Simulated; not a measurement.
# O2Dy2Se, PBE: a self-consistent calculation at fixed positions

Program: an electronic-structure code (development build), plane waves with its own PAW datasets. The cell is a known structure type with other elements put in, then strained and with its atoms displaced. It was generated, and needn't be a real material.

## Input

Lengths are in Å, energies in eV and positions fractional. Keys for the starting density, mixing and convergence are left out.

```yaml
crystal:
  lattice:
    - [1.923503, 3.487949, 0.078322]
    - [-2.015997, 3.54135, 0.118499]
    - [-0.069346, 0.196134, 7.00467]
  atoms:
    - { symbol: O, position: [0.669322, 0.666217, 0.638021] }
    - { symbol: O, position: [0.341964, 0.312781, 0.375396] }
    - { symbol: Dy, position: [0.700681, 0.630468, 0.26698] }
    - { symbol: Dy, position: [0.3275, 0.301046, 0.718646] }
    - { symbol: Se, position: [0.974283, 0.013, 0.998141] }
kpoints:
  mp_grid: { grid: [5, 5, 3], shift: [0.5, 0.0, 0.5] }
magnetization:
  spin_polarized: false
scf:
  occupations: { method: fermi_dirac }
  lower_state_search: "off"
hamiltonian:
  pseudopotentials: { kind: paw }
  xc: pbe
basis:
  ecutwfc: 420
```

## Result

- Free energy: -27815.6979 eV per cell, -5563.1396 eV per atom (its zero depends on the PAW datasets)
- Energy extrapolated to zero smearing: -27814.9569 eV per cell
- Valence electrons: 68
- k-points at the start of the run: 38
- Spin: not polarised

Electrons near each atom are the smooth valence density's integral over a sphere (radii in Å: O 0.95, Dy 1.40, Se 1.40). The spheres may overlap, only waves up to 11 Å⁻¹ are summed, and the values aren't ionic charges.

| Atom | Electrons |
|---|---|
| O 1 | 5.59 |
| O 2 | 5.58 |
| Dy 3 | 17.76 |
| Dy 4 | 17.81 |
| Se 5 | 15.09 |

Long-wave Fourier components of the smooth valence density, as its integral over the cell times exp(-iG·r), in electrons:

| h k l | d, Å | Re | Im |
|---|---|---|---|
| 0 0 1 | 6.995 | 1.58 | 0.26 |
| 1 1 0 | 3.510 | -9.87 | -1.30 |
| 0 0 2 | 3.498 | -15.3 | -2.06 |
| 0 1 0 | 3.473 | -6.36 | -4.28 |
| 1 0 0 | 3.397 | -4.03 | 3.02 |
| 1 1 1 | 3.209 | 2.39 | -2.27 |
| 0 1 1 | 3.167 | 31.4 | 5.37 |
| 1 1 -1 | 3.069 | 31.3 | 2.43 |
| 1 0 1 | 3.068 | 33.2 | 1.03 |
| 0 1 -1 | 3.057 | 0.33 | -3.45 |
| 1 0 -1 | 3.043 | -1.64 | 4.62 |
| 1 1 2 | 2.549 | 20.8 | 5.21 |
| 0 1 2 | 2.521 | 21.8 | 0.83 |
| 1 0 2 | 2.450 | 18.1 | 0.88 |

This state isn't known to be the ground state.
